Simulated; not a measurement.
# Ho2Au4, PBE +U: a self-consistent calculation at fixed positions

Program: an electronic-structure code (development build), plane waves with its own PAW datasets. The cell is a known structure type with other elements put in, at an estimated volume. It was generated, and needn't be a real material.

## Input

Lengths are in Å, energies in eV and positions fractional. Keys for the starting density, mixing and convergence are left out.

```yaml
crystal:
  lattice:
    - [4.18904223, 4.18904223, 0.0]
    - [-4.18904223, 4.18904223, 0.0]
    - [2.09452161, 2.09452161, -5.12069312]
  atoms:
    - { symbol: Ho, position: [0.0, 0.0, 0.0], spin: 4.0 }
    - { symbol: Ho, position: [0.5, 0.5, 0.0], spin: -4.0 }
    - { symbol: Au, position: [0.0, 0.75, 0.5] }
    - { symbol: Au, position: [0.5, 0.25, 0.5] }
    - { symbol: Au, position: [0.0, 0.25, 0.5] }
    - { symbol: Au, position: [0.5, 0.75, 0.5] }
kpoints:
  mp_grid: { grid: [4, 3, 4], shift: [0.0, 0.0, 0.0] }
magnetization:
  spin_polarized: true
scf:
  occupations: { method: fermi_dirac }
hamiltonian:
  pseudopotentials: { kind: paw }
  xc: pbe
  hubbard: { projectors: atomic, sites: [{ species: Ho, l: f, u_eff: 3.75 }] }
basis:
  ecutwfc: 420
```

## Result

- Free energy: -75237.4125 eV per cell, -12539.5687 eV per atom (its zero depends on the PAW datasets)
- Energy extrapolated to zero smearing: -75237.3244 eV per cell
- Valence electrons: 118
- k-points at the start of the run: 26 (the crystal's symmetry wasn't imposed)
- Spin: collinear
- Total spin moment of the cell: about 0.0 μB

Electrons near each atom are the smooth valence density's integral over a sphere (radii in Å: Ho 1.40, Au 1.40). The spheres may overlap, only waves up to 11 Å⁻¹ are summed, and the values aren't ionic charges. The spin moments are the program's own, from other spheres that don't overlap.

| Atom | Electrons | Spin moment, μB |
|---|---|---|
| Ho 1 | 18.85 | 3.11 |
| Ho 2 | 18.85 | -3.11 |
| Au 3 | 17.71 | 0.00 |
| Au 4 | 17.71 | 0.00 |
| Au 5 | 17.71 | 0.00 |
| Au 6 | 17.71 | 0.00 |

Long-wave Fourier components of the smooth valence density, as its integral over the cell times exp(-iG·r), in electrons:

| h k l | d, Å | Re | Im |
|---|---|---|---|
| 0 0 1 | 5.121 | -29.0 | 0.00 |
| 1 1 1 | 3.877 | 31.4 | 0.00 |
| 1 -1 1 | 3.877 | 31.4 | 0.00 |
| 1 1 0 | 3.877 | 31.4 | 0.00 |
| 1 -1 0 | 3.877 | 31.4 | 0.00 |
| 0 2 0 | 2.962 | -18.9 | 0.00 |
| 2 0 1 | 2.962 | -18.9 | 0.00 |
| 1 1 2 | 2.646 | 25.0 | 0.00 |
| 1 -1 2 | 2.646 | 25.0 | 0.00 |
| 1 1 -1 | 2.646 | 25.0 | 0.00 |
| 1 -1 -1 | 2.646 | 25.0 | 0.00 |
| 2 0 2 | 2.564 | 64.3 | 0.00 |
| 0 2 1 | 2.564 | 64.4 | 0.00 |
| 0 2 -1 | 2.564 | 64.4 | 0.00 |

This state isn't known to be the ground state. An open f shell has many self-consistent states, and a run often ends in a higher one.
